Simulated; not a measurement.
# Lu3GeGa2Mn3, PBE: a self-consistent calculation at fixed positions

Program: an electronic-structure code (development build), plane waves with its own PAW datasets. The cell is a known structure type with other elements put in, at an estimated volume. It was generated, and needn't be a real material.

## Input

Lengths are in Å, energies in eV and positions fractional. Keys for the starting density, mixing and convergence are left out.

```yaml
crystal:
  lattice:
    - [3.409778, 5.905907, 0.0]
    - [-3.409778, 5.905907, 0.0]
    - [0.0, 0.0, 4.161744]
  atoms:
    - { symbol: Lu, position: [0.566, 0.434, 0.5] }
    - { symbol: Lu, position: [0.434, 0.0, 0.5] }
    - { symbol: Lu, position: [0.0, 0.566, 0.5] }
    - { symbol: Ge, position: [0.0, 0.0, 0.5] }
    - { symbol: Ga, position: [0.3333, 0.3334, 0.0] }
    - { symbol: Ga, position: [0.6667, 0.6666, 0.0] }
    - { symbol: Mn, position: [0.249, 0.751, 0.0] }
    - { symbol: Mn, position: [0.751, 0.0, 0.0] }
    - { symbol: Mn, position: [0.0, 0.249, 0.0] }
kpoints:
  mp_grid: { grid: [3, 3, 4], shift: [0.0, 0.0, 0.5] }
magnetization:
  spin_polarized: false
scf:
  occupations: { method: fermi_dirac }
  lower_state_search: "off"
hamiltonian:
  pseudopotentials: { kind: paw }
  xc: pbe
basis:
  ecutwfc: 420
```

## Result

- Free energy: -67755.3760 eV per cell, -7528.3751 eV per atom (its zero depends on the PAW datasets)
- Energy extrapolated to zero smearing: -67755.0882 eV per cell
- Valence electrons: 160
- k-points at the start of the run: 8
- Spin: not polarised

Electrons near each atom are the smooth valence density's integral over a sphere (radii in Å: Lu 1.40, Ge 1.40, Ga 1.40, Mn 1.40). The spheres may overlap, only waves up to 11 Å⁻¹ are summed, and the values aren't ionic charges.

| Atom | Electrons |
|---|---|
| Lu 1 | 22.89 |
| Lu 2 | 22.89 |
| Lu 3 | 22.89 |
| Ge 4 | 13.00 |
| Ga 5 | 12.30 |
| Ga 6 | 12.30 |
| Mn 7 | 14.38 |
| Mn 8 | 14.38 |
| Mn 9 | 14.38 |

Long-wave Fourier components of the smooth valence density, as its integral over the cell times exp(-iG·r), in electrons:

| h k l | d, Å | Re | Im |
|---|---|---|---|
| 0 1 0 | 5.906 | -3.99 | 0.00 |
| 1 0 0 | 5.906 | -3.98 | 0.00 |
| 1 1 0 | 5.906 | -3.98 | 0.00 |
| 0 0 1 | 4.162 | -13.5 | 0.00 |
| 1 -1 0 | 3.410 | -2.54 | -6.13 |
| 1 2 0 | 3.410 | -2.54 | -6.13 |
| 2 1 0 | 3.410 | -2.54 | 6.13 |
| 0 1 1 | 3.402 | 6.46 | 0.00 |
| 0 1 -1 | 3.402 | 6.46 | 0.00 |
| 1 0 1 | 3.402 | 6.47 | 0.00 |
| 1 0 -1 | 3.402 | 6.47 | 0.00 |
| 1 1 1 | 3.402 | 6.47 | 0.00 |
| 1 1 -1 | 3.402 | 6.47 | 0.00 |
| 0 2 0 | 2.953 | 30.3 | 0.00 |

This state isn't known to be the ground state.
